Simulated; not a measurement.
# MoO3Sr, PBE +U: a self-consistent calculation at fixed positions

Program: an electronic-structure code (development build), plane waves with its own PAW datasets. The cell is a known structure type with other elements put in, at an estimated volume. It was generated, and needn't be a real material.

## Input

Lengths are in Å, energies in eV and positions fractional. Keys for the starting density, mixing and convergence are left out.

```yaml
crystal:
  lattice:
    - [4.02016318, 0.0, 0.0]
    - [0.0, 4.02016318, 0.0]
    - [0.0, 0.0, 4.02016318]
  symmetry: { detect: false, time_reversal: true }
  atoms:
    - { symbol: Mo, position: [0.0, 0.0, 0.0], spin: 2.0 }
    - { symbol: O, position: [0.5, 0.0, 0.0] }
    - { symbol: O, position: [0.0, 0.5, 0.0] }
    - { symbol: O, position: [0.0, 0.0, 0.5] }
    - { symbol: Sr, position: [0.5, 0.5, 0.5] }
kpoints:
  mp_grid: { grid: [5, 5, 5], shift: [0.5, 0.5, 0.5] }
magnetization:
  spin_polarized: true
scf:
  occupations: { method: fermi_dirac, width: 0.0336 }
hamiltonian:
  pseudopotentials: { kind: paw }
  xc: pbe
  hubbard:
    projectors: all-electron-ortho-atomic
    sites: [{ species: Mo, l: d, u_eff: 3.61 }]
basis:
  ecutwfc: 420
```

## Result

- Free energy: -10203.1876 eV per cell, -2040.6375 eV per atom (its zero depends on the PAW datasets)
- Energy extrapolated to zero smearing: -10203.1820 eV per cell
- Valence electrons: 42
- k-points at the start of the run: 63
- Spin: collinear
- Total spin moment of the cell: about 2.0 μB

Electrons near each atom are the smooth valence density's integral over a sphere (radii in Å: Mo 1.40, O 0.95, Sr 1.40). The spheres may overlap, only waves up to 11 Å⁻¹ are summed, and the values aren't ionic charges. The spin moments are the program's own, from other spheres that don't overlap.

| Atom | Electrons | Spin moment, μB |
|---|---|---|
| Mo 1 | 13.20 | 1.15 |
| O 2 | 5.75 | 0.01 |
| O 3 | 5.75 | 0.00 |
| O 4 | 5.75 | 0.00 |
| Sr 5 | 8.01 | 0.01 |

Eigenvalues of the Hubbard occupation matrices (spin up; spin down):

- Mo 1 4d: 0.35 0.35 0.77 0.83 0.83; 0.19 0.19 0.19 0.32 0.32

Long-wave Fourier components of the smooth valence density, as its integral over the cell times exp(-iG·r), in electrons:

| h k l | d, Å | Re | Im |
|---|---|---|---|
| 0 0 1 | 4.020 | 8.66 | 0.00 |
| 0 1 0 | 4.020 | 8.66 | 0.00 |
| 1 0 0 | 4.020 | 8.64 | 0.00 |
| 0 1 1 | 2.843 | 7.13 | 0.00 |
| 0 1 -1 | 2.843 | 7.13 | 0.00 |
| 1 0 1 | 2.843 | 7.13 | 0.00 |
| 1 0 -1 | 2.843 | 7.13 | 0.00 |
| 1 1 0 | 2.843 | 7.13 | 0.00 |
| 1 -1 0 | 2.843 | 7.13 | 0.00 |
| 1 1 1 | 2.321 | -8.53 | 0.00 |
| 1 1 -1 | 2.321 | -8.53 | 0.00 |
| 1 -1 1 | 2.321 | -8.53 | 0.00 |
| 1 -1 -1 | 2.321 | -8.53 | 0.00 |
| 0 0 2 | 2.010 | 15.9 | 0.00 |

This state isn't known to be the ground state.
